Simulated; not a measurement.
# Ga6La, PBE: a self-consistent calculation at fixed positions

Program: an electronic-structure code (development build), plane waves with its own PAW datasets. The cell is a known structure type with other elements put in, then strained and with its atoms displaced. It was generated, and needn't be a real material.

## Input

Lengths are in Å, energies in eV and positions fractional. Keys for the starting density, mixing and convergence are left out.

```yaml
crystal:
  lattice:
    - [5.04437, 0.000162, -0.019546]
    - [0.000162, 5.062101, 0.006233]
    - [-0.019546, 0.006233, 5.068972]
  atoms:
    - { symbol: Ga, position: [0.184745, 0.498305, 0.52936] }
    - { symbol: Ga, position: [0.497301, 0.19987, 0.515442] }
    - { symbol: Ga, position: [0.805171, 0.497642, 0.48281] }
    - { symbol: Ga, position: [0.483021, 0.781151, 0.470552] }
    - { symbol: Ga, position: [0.521918, 0.510879, 0.158568] }
    - { symbol: Ga, position: [0.488438, 0.540001, 0.787231] }
    - { symbol: La, position: [0.99447, 0.969468, 0.013941] }
kpoints:
  mp_grid: { grid: [4, 4, 4], shift: [0.0, 0.0, 0.5] }
magnetization:
  spin_polarized: false
scf:
  occupations: { method: fermi_dirac }
  lower_state_search: "off"
hamiltonian:
  pseudopotentials: { kind: paw }
  xc: pbe
basis:
  ecutwfc: 420
```

## Result

- Free energy: -28936.4824 eV per cell, -4133.7832 eV per atom (its zero depends on the PAW datasets)
- Energy extrapolated to zero smearing: -28936.4562 eV per cell
- Valence electrons: 89
- k-points at the start of the run: 32
- Spin: not polarised

Electrons near each atom are the smooth valence density's integral over a sphere (radii in Å: Ga 1.40, La 1.40). The spheres may overlap, only waves up to 11 Å⁻¹ are summed, and the values aren't ionic charges.

| Atom | Electrons |
|---|---|
| Ga 1 | 13.69 |
| Ga 2 | 13.13 |
| Ga 3 | 13.59 |
| Ga 4 | 13.71 |
| Ga 5 | 13.41 |
| Ga 6 | 13.99 |
| La 7 | 8.12 |

Long-wave Fourier components of the smooth valence density, as its integral over the cell times exp(-iG·r), in electrons:

| h k l | d, Å | Re | Im |
|---|---|---|---|
| 0 0 1 | 5.069 | -28.6 | 0.71 |
| 0 1 0 | 5.062 | -31.9 | 5.04 |
| 1 0 0 | 5.044 | -29.2 | -0.14 |
| 1 0 -1 | 3.589 | 5.45 | 2.27 |
| 0 1 1 | 3.586 | 13.0 | -0.30 |
| 0 1 -1 | 3.577 | 11.1 | 4.35 |
| 1 1 0 | 3.573 | 13.0 | -3.48 |
| 1 -1 0 | 3.573 | 11.1 | 1.51 |
| 1 0 1 | 3.562 | 14.1 | 1.00 |
| 1 -1 -1 | 2.930 | 25.9 | -0.33 |
| 1 1 -1 | 2.926 | 25.6 | -0.19 |
| 1 1 1 | 2.915 | 15.9 | 0.64 |
| 1 -1 1 | 2.910 | 19.0 | 0.45 |
| 0 0 2 | 2.534 | 23.6 | -4.15 |

This state isn't known to be the ground state.
